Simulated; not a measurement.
# ThAs, a composed functional: a self-consistent calculation at fixed positions

Program: an electronic-structure code (development build), plane waves with its own PAW datasets. The cell is a known structure type with other elements put in, at an estimated volume. It was generated, and needn't be a real material.

## Input

Lengths are in Å, energies in eV and positions fractional. Keys for the starting density, mixing and convergence are left out.

```yaml
crystal:
  lattice:
    - [0.0, 2.981698, 2.981698]
    - [2.981698, 0.0, 2.981698]
    - [2.981698, 2.981698, 0.0]
  atoms:
    - { symbol: Th, position: [0.5, 0.5, 0.5] }
    - { symbol: As, position: [0.0, 0.0, 0.0] }
kpoints:
  mp_grid: { grid: [5, 5, 5], shift: [0.0, 0.0, 0.0] }
magnetization:
  spin_polarized: false
scf:
  occupations: { method: tetrahedron }
  lower_state_search: "off"
hamiltonian:
  pseudopotentials: { kind: paw }
  xc: { exchange: r2scan, correlation: pbe }
basis:
  ecutwfc: 500
```

## Result

- Free energy: -18109.8382 eV per cell, -9054.9191 eV per atom (its zero depends on the PAW datasets)
- Valence electrons: 27
- k-points at the start of the run: 10
- Spin: not polarised

Electrons near each atom are the smooth valence density's integral over a sphere (radii in Å: Th 1.40, As 1.40). The spheres may overlap, only waves up to 11 Å⁻¹ are summed, and the values aren't ionic charges.

| Atom | Electrons |
|---|---|
| Th 1 | 8.50 |
| As 2 | 14.46 |

Long-wave Fourier components of the smooth valence density, as its integral over the cell times exp(-iG·r), in electrons:

| h k l | d, Å | Re | Im |
|---|---|---|---|
| 0 0 1 | 3.443 | 6.21 | 0.00 |
| 0 1 0 | 3.443 | 6.21 | 0.00 |
| 1 0 0 | 3.443 | 6.21 | 0.00 |
| 1 1 1 | 3.443 | 6.21 | 0.00 |
| 0 1 1 | 2.982 | 13.8 | 0.00 |
| 1 0 1 | 2.982 | 13.8 | 0.00 |
| 1 1 0 | 2.982 | 13.8 | 0.00 |
| 0 1 -1 | 2.108 | 8.84 | 0.00 |
| 1 0 -1 | 2.108 | 8.84 | 0.00 |
| 1 1 2 | 2.108 | 8.84 | 0.00 |
| 1 2 1 | 2.108 | 8.84 | 0.00 |
| 1 -1 0 | 2.108 | 8.84 | 0.00 |
| 2 1 1 | 2.108 | 8.84 | 0.00 |
| 0 1 2 | 1.798 | 5.76 | 0.00 |

This state isn't known to be the ground state.
